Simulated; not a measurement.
# Pb2Ti2O6, r2SCAN +U: a self-consistent calculation at fixed positions

Program: an electronic-structure code (development build), plane waves with its own PAW datasets. The cell matches entry 2107528 of the Crystallography Open Database, at 1.048 times its volume per atom.

## Input

Lengths are in Å, energies in eV and positions fractional. Keys for the starting density, mixing and convergence are left out.

```yaml
crystal:
  lattice:
    - [4.01298573, 4.01298573, 0.0]
    - [4.01298573, -4.01298573, 0.0]
    - [0.0, 0.0, 4.07982989]
  atoms:
    - { symbol: Pb, position: [0.0, 0.0, 0.0] }
    - { symbol: Pb, position: [0.5, 0.5, 0.0] }
    - { symbol: Ti, position: [0.0, 0.5, 0.523] }
    - { symbol: Ti, position: [0.5, 0.0, 0.523] }
    - { symbol: O, position: [0.0, 0.5, 0.061] }
    - { symbol: O, position: [0.5, 0.0, 0.061] }
    - { symbol: O, position: [0.25, 0.25, 0.563] }
    - { symbol: O, position: [0.75, 0.75, 0.563] }
    - { symbol: O, position: [0.25, 0.75, 0.563] }
    - { symbol: O, position: [0.75, 0.25, 0.563] }
kpoints:
  mp_grid: { grid: [3, 3, 5], shift: [0.5, 0.5, 0.0] }
magnetization:
  spin_polarized: true
scf:
  occupations: { method: fermi_dirac }
hamiltonian:
  pseudopotentials: { kind: paw }
  xc: r2scan
  hubbard:
    projectors: all-electron-ortho-atomic
    sites:
      - { species: Ti, l: d, u_eff: 4.72 }
      - { species: O, l: p, u_eff: 1.52 }
basis:
  ecutwfc: 500
```

## Result

- Free energy: -32259.9655 eV per cell, -3225.9966 eV per atom (its zero depends on the PAW datasets)
- Energy extrapolated to zero smearing: -32259.9655 eV per cell
- Valence electrons: 88
- k-points at the start of the run: 9
- Spin: collinear, with every site's spin moment under 0.01 μB

Electrons near each atom are the smooth valence density's integral over a sphere (radii in Å: Pb 1.40, Ti 1.40, O 0.95). The spheres may overlap, only waves up to 11 Å⁻¹ are summed, and the values aren't ionic charges.

| Atom | Electrons |
|---|---|
| Pb 1 | 11.73 |
| Pb 2 | 11.73 |
| Ti 3 | 11.40 |
| Ti 4 | 11.40 |
| O 5 | 5.74 |
| O 6 | 5.74 |
| O 7 | 5.74 |
| O 8 | 5.74 |
| O 9 | 5.74 |
| O 10 | 5.74 |

Long-wave Fourier components of the smooth valence density, as its integral over the cell times exp(-iG·r), in electrons:

| h k l | d, Å | Re | Im |
|---|---|---|---|
| 0 0 1 | 4.080 | -7.51 | 6.53 |
| 1 1 0 | 4.013 | -8.53 | 0.00 |
| 1 -1 0 | 4.013 | -8.53 | 0.00 |
| 1 1 1 | 2.861 | 19.3 | 1.37 |
| 1 1 -1 | 2.861 | 19.3 | -1.37 |
| 1 -1 1 | 2.861 | 19.3 | 1.37 |
| 1 -1 -1 | 2.861 | 19.3 | -1.37 |
| 0 2 0 | 2.838 | 18.6 | 0.00 |
| 2 0 0 | 2.838 | 18.6 | 0.00 |
| 0 2 1 | 2.330 | 20.4 | -6.94 |
| 0 2 -1 | 2.330 | 20.4 | 6.94 |
| 2 0 1 | 2.330 | 20.4 | -6.94 |
| 2 0 -1 | 2.330 | 20.4 | 6.94 |
| 0 0 2 | 2.040 | 31.5 | -16.2 |

This state isn't known to be the ground state.
